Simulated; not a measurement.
# Y3Ga3Mg3, a composed functional: a self-consistent calculation at fixed positions

Program: an electronic-structure code (development build), plane waves with its own PAW datasets. The cell is strained, with displaced atoms. It was generated, and needn't be a real material.

## Input

Lengths are in Å, energies in eV and positions fractional. Keys for the starting density, mixing and convergence are left out.

```yaml
crystal:
  lattice:
    - [3.660997, 6.310676, 0.077843]
    - [-3.640404, 6.298786, 0.009774]
    - [0.041396, 0.030763, 4.383797]
  atoms:
    - { symbol: "Y", position: [0.528017, 0.459217, 0.503201] }
    - { symbol: "Y", position: [0.453054, 0.961445, 0.561961] }
    - { symbol: "Y", position: [0.984092, 0.596806, 0.432607] }
    - { symbol: Ga, position: [0.346367, 0.355444, 0.004041] }
    - { symbol: Ga, position: [0.641142, 0.665692, 0.009499] }
    - { symbol: Ga, position: [0.995163, 0.997099, 0.437815] }
    - { symbol: Mg, position: [0.26529, 0.720361, 0.990078] }
    - { symbol: Mg, position: [0.744506, 0.995089, 0.024233] }
    - { symbol: Mg, position: [0.021259, 0.254095, 0.970421] }
kpoints:
  mp_grid: { grid: [3, 3, 4], shift: [0.5, 0.0, 0.5] }
magnetization:
  spin_polarized: false
scf:
  occupations: { method: fermi_dirac }
  lower_state_search: "off"
hamiltonian:
  pseudopotentials: { kind: paw }
  xc:
    exchange: { pbe: { weight: 1.0, kappa: 0.831, mu: 0.1375 } }
    correlation: pbe
basis:
  ecutwfc: 420
```

## Result

- Free energy: -28365.0410 eV per cell, -3151.6712 eV per atom (its zero depends on the PAW datasets)
- Energy extrapolated to zero smearing: -28365.0019 eV per cell
- Valence electrons: 102
- k-points at the start of the run: 18
- Spin: not polarised

Electrons near each atom are the smooth valence density's integral over a sphere (radii in Å: Y 1.40, Ga 1.40, Mg 1.40). The spheres may overlap, only waves up to 11 Å⁻¹ are summed, and the values aren't ionic charges.

| Atom | Electrons |
|---|---|
| Y 1 | 8.92 |
| Y 2 | 8.89 |
| Y 3 | 8.86 |
| Ga 4 | 12.23 |
| Ga 5 | 12.24 |
| Ga 6 | 12.00 |
| Mg 7 | 9.27 |
| Mg 8 | 9.04 |
| Mg 9 | 8.91 |

Long-wave Fourier components of the smooth valence density, as its integral over the cell times exp(-iG·r), in electrons:

| h k l | d, Å | Re | Im |
|---|---|---|---|
| 1 0 0 | 6.326 | -3.22 | -1.53 |
| 0 1 0 | 6.309 | -1.75 | 6.28 |
| 1 1 0 | 6.304 | 4.48 | 2.21 |
| 0 0 1 | 4.383 | 15.1 | -4.35 |
| 1 -1 0 | 3.650 | 18.2 | 12.7 |
| 2 1 0 | 3.647 | 11.4 | -6.98 |
| 1 0 1 | 3.643 | -5.60 | -8.80 |
| 1 2 0 | 3.638 | 11.3 | 3.07 |
| 1 1 1 | 3.622 | -1.14 | -2.60 |
| 0 1 -1 | 3.615 | -11.6 | -2.03 |
| 0 1 1 | 3.584 | -7.02 | -2.59 |
| 1 1 -1 | 3.575 | -10.8 | 3.09 |
| 1 0 -1 | 3.564 | -11.8 | 5.08 |
| 2 0 0 | 3.163 | 11.9 | 1.39 |

This state isn't known to be the ground state.
